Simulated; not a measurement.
# K2Sb2Hf2, PBEsol: a self-consistent calculation at fixed positions

Program: an electronic-structure code (development build), plane waves with its own PAW datasets. The cell is a known structure type with other elements put in, then strained and with its atoms displaced. It was generated, and needn't be a real material.

## Input

Lengths are in Å, energies in eV and positions fractional. Keys for the starting density, mixing and convergence are left out.

```yaml
crystal:
  lattice:
    - [4.627734, 0.016562, -0.09194]
    - [0.016562, 4.891201, -0.154665]
    - [-0.161297, -0.27134, 8.262474]
  atoms:
    - { symbol: K, position: [0.987787, 0.515395, 0.653615] }
    - { symbol: K, position: [0.493592, 0.013264, 0.34431] }
    - { symbol: Sb, position: [0.9999, 0.498059, 0.192605] }
    - { symbol: Sb, position: [0.500664, 0.007419, 0.80625] }
    - { symbol: Hf, position: [0.990623, 0.995575, 0.000331] }
    - { symbol: Hf, position: [0.495344, 0.496251, 0.997513] }
kpoints:
  mp_grid: { grid: [4, 4, 3], shift: [0.5, 0.0, 0.0] }
magnetization:
  spin_polarized: false
scf:
  occupations: { method: gaussian, width: 0.0161 }
  lower_state_search: "off"
hamiltonian:
  pseudopotentials: { kind: paw }
  xc: pbesol
basis:
  ecutwfc: 420
```

## Result

- Free energy: -47045.6070 eV per cell, -7840.9345 eV per atom (its zero depends on the PAW datasets)
- Energy extrapolated to zero smearing: -47045.6064 eV per cell
- Valence electrons: 100
- k-points at the start of the run: 24
- Spin: not polarised

Electrons near each atom are the smooth valence density's integral over a sphere (radii in Å: K 1.40, Sb 1.40, Hf 1.40). The spheres may overlap, only waves up to 11 Å⁻¹ are summed, and the values aren't ionic charges.

| Atom | Electrons |
|---|---|
| K 1 | 7.86 |
| K 2 | 7.86 |
| Sb 3 | 13.34 |
| Sb 4 | 13.35 |
| Hf 5 | 23.98 |
| Hf 6 | 23.98 |

Long-wave Fourier components of the smooth valence density, as its integral over the cell times exp(-iG·r), in electrons:

| h k l | d, Å | Re | Im |
|---|---|---|---|
| 0 0 1 | 8.245 | 49.5 | 0.31 |
| 0 1 0 | 4.883 | -0.01 | -0.50 |
| 1 0 0 | 4.625 | -0.04 | 0.93 |
| 0 1 -1 | 4.325 | 0.58 | -10.5 |
| 0 0 2 | 4.122 | 19.6 | 0.38 |
| 1 0 -1 | 4.103 | 0.62 | 11.2 |
| 0 1 1 | 4.088 | -0.59 | 9.78 |
| 1 0 1 | 3.968 | -0.63 | -9.96 |
| 1 1 0 | 3.366 | 6.38 | 3.32 |
| 1 -1 0 | 3.350 | 6.58 | -1.25 |
| 0 1 -2 | 3.255 | -1.34 | -21.3 |
| 1 1 -1 | 3.199 | 36.0 | 2.20 |
| 1 0 -2 | 3.139 | -0.36 | 22.8 |
| 1 -1 1 | 3.120 | 35.6 | 1.73 |

This state isn't known to be the ground state.
